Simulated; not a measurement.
# Te4CdAl2Fe6As6Mn6, a composed functional: a self-consistent calculation at fixed positions

Program: an electronic-structure code (development build), plane waves with its own PAW datasets. The cell is a stack of two films. It was generated, and needn't be a real material.

## Input

Lengths are in Å, energies in eV and positions fractional. Keys for the starting density, mixing and convergence are left out.

```yaml
crystal:
  lattice:
    - [6.202991, -0.108233, 0.025838]
    - [-3.218632, 6.792088, 0.026036]
    - [0.050551, 0.07042, 12.0246]
  atoms:
    - { symbol: Te, position: [0.553111, 0.522533, 0.292871] }
    - { symbol: Te, position: [0.312865, 0.941236, 0.168175] }
    - { symbol: Te, position: [0.994232, 0.361369, 0.054975] }
    - { symbol: Te, position: [0.890712, 0.166834, 0.379805] }
    - { symbol: Cd, position: [0.879485, 0.633318, 0.131523] }
    - { symbol: Al, position: [0.186907, 0.223377, 0.224968] }
    - { symbol: Al, position: [0.513764, 0.830611, 0.34053] }
    - { symbol: Fe, position: [0.130642, 0.466055, 0.517333] }
    - { symbol: Fe, position: [0.988586, 0.158272, 0.775902] }
    - { symbol: Fe, position: [0.830408, 0.791805, 0.636467] }
    - { symbol: Fe, position: [0.672282, 0.463947, 0.898957] }
    - { symbol: Fe, position: [0.274976, 0.958801, 0.732468] }
    - { symbol: Fe, position: [0.113557, 0.653626, 0.976241] }
    - { symbol: As, position: [0.822198, 0.477423, 0.572095] }
    - { symbol: As, position: [0.628, 0.199468, 0.773737] }
    - { symbol: As, position: [0.392378, 0.717224, 0.644506] }
    - { symbol: As, position: [0.283504, 0.433552, 0.887511] }
    - { symbol: As, position: [0.104743, 0.081406, 0.595808] }
    - { symbol: As, position: [0.925083, 0.816423, 0.833643] }
    - { symbol: Mn, position: [0.17843, 0.84837, 0.494225] }
    - { symbol: Mn, position: [0.025057, 0.52791, 0.734707] }
    - { symbol: Mn, position: [0.484873, 0.407085, 0.716492] }
    - { symbol: Mn, position: [0.288684, 0.102483, 0.934944] }
    - { symbol: Mn, position: [0.672883, 0.094369, 0.593841] }
    - { symbol: Mn, position: [0.540267, 0.831172, 0.838101] }
kpoints:
  mp_grid: { grid: [3, 3, 2], shift: [0.5, 0.0, 0.5] }
magnetization:
  spin_polarized: false
scf:
  occupations: { method: fermi_dirac }
  lower_state_search: "off"
hamiltonian:
  pseudopotentials: { kind: paw }
  xc: { exchange: b88, correlation: pbe }
basis:
  ecutwfc: 420
```

## Result

- Free energy: -116905.0041 eV per cell, -4676.2002 eV per atom (its zero depends on the PAW datasets)
- Energy extrapolated to zero smearing: -116904.1539 eV per cell
- Valence electrons: 366
- k-points at the start of the run: 9
- Spin: not polarised

Electrons near each atom are the smooth valence density's integral over a sphere (radii in Å: Te 1.40, Cd 1.40, Al 1.40, Fe 1.40, As 1.40, Mn 1.40). The spheres may overlap, only waves up to 11 Å⁻¹ are summed, and the values aren't ionic charges.

| Atom | Electrons |
|---|---|
| Te 1 | 14.30 |
| Te 2 | 14.17 |
| Te 3 | 14.42 |
| Te 4 | 14.26 |
| Cd 5 | 19.05 |
| Al 6 | 2.15 |
| Al 7 | 2.04 |
| Fe 8 | 15.87 |
| Fe 9 | 15.79 |
| Fe 10 | 16.02 |
| Fe 11 | 15.79 |
| Fe 12 | 16.26 |
| Fe 13 | 16.09 |
| As 14 | 14.61 |
| As 15 | 14.77 |
| As 16 | 14.38 |
| As 17 | 14.42 |
| As 18 | 14.52 |
| As 19 | 14.40 |
| Mn 20 | 14.27 |
| Mn 21 | 14.68 |
| Mn 22 | 14.65 |
| Mn 23 | 14.20 |
| Mn 24 | 14.41 |
| Mn 25 | 14.34 |

Long-wave Fourier components of the smooth valence density, as its integral over the cell times exp(-iG·r), in electrons:

| h k l | d, Å | Re | Im |
|---|---|---|---|
| 0 0 1 | 12.024 | -1.69 | 110 |
| 0 1 0 | 6.734 | -19.8 | 9.62 |
| 0 0 2 | 6.012 | -20.5 | -19.1 |
| 0 1 1 | 5.906 | -17.8 | 16.2 |
| 0 1 -1 | 5.846 | -26.5 | -8.90 |
| 1 -1 0 | 5.708 | -20.7 | -29.5 |
| 1 0 0 | 5.559 | 39.6 | -11.2 |
| 1 -1 1 | 5.162 | 1.95 | -24.9 |
| 1 -1 -1 | 5.151 | 2.07 | -29.4 |
| 1 0 1 | 5.070 | -0.99 | -15.2 |
| 1 0 -1 | 5.021 | -8.44 | -7.88 |
| 0 1 2 | 4.511 | 4.61 | -1.71 |
| 0 1 -2 | 4.459 | -43.4 | 3.82 |
| 1 -1 2 | 4.146 | -50.4 | 30.4 |

This state isn't known to be the ground state.
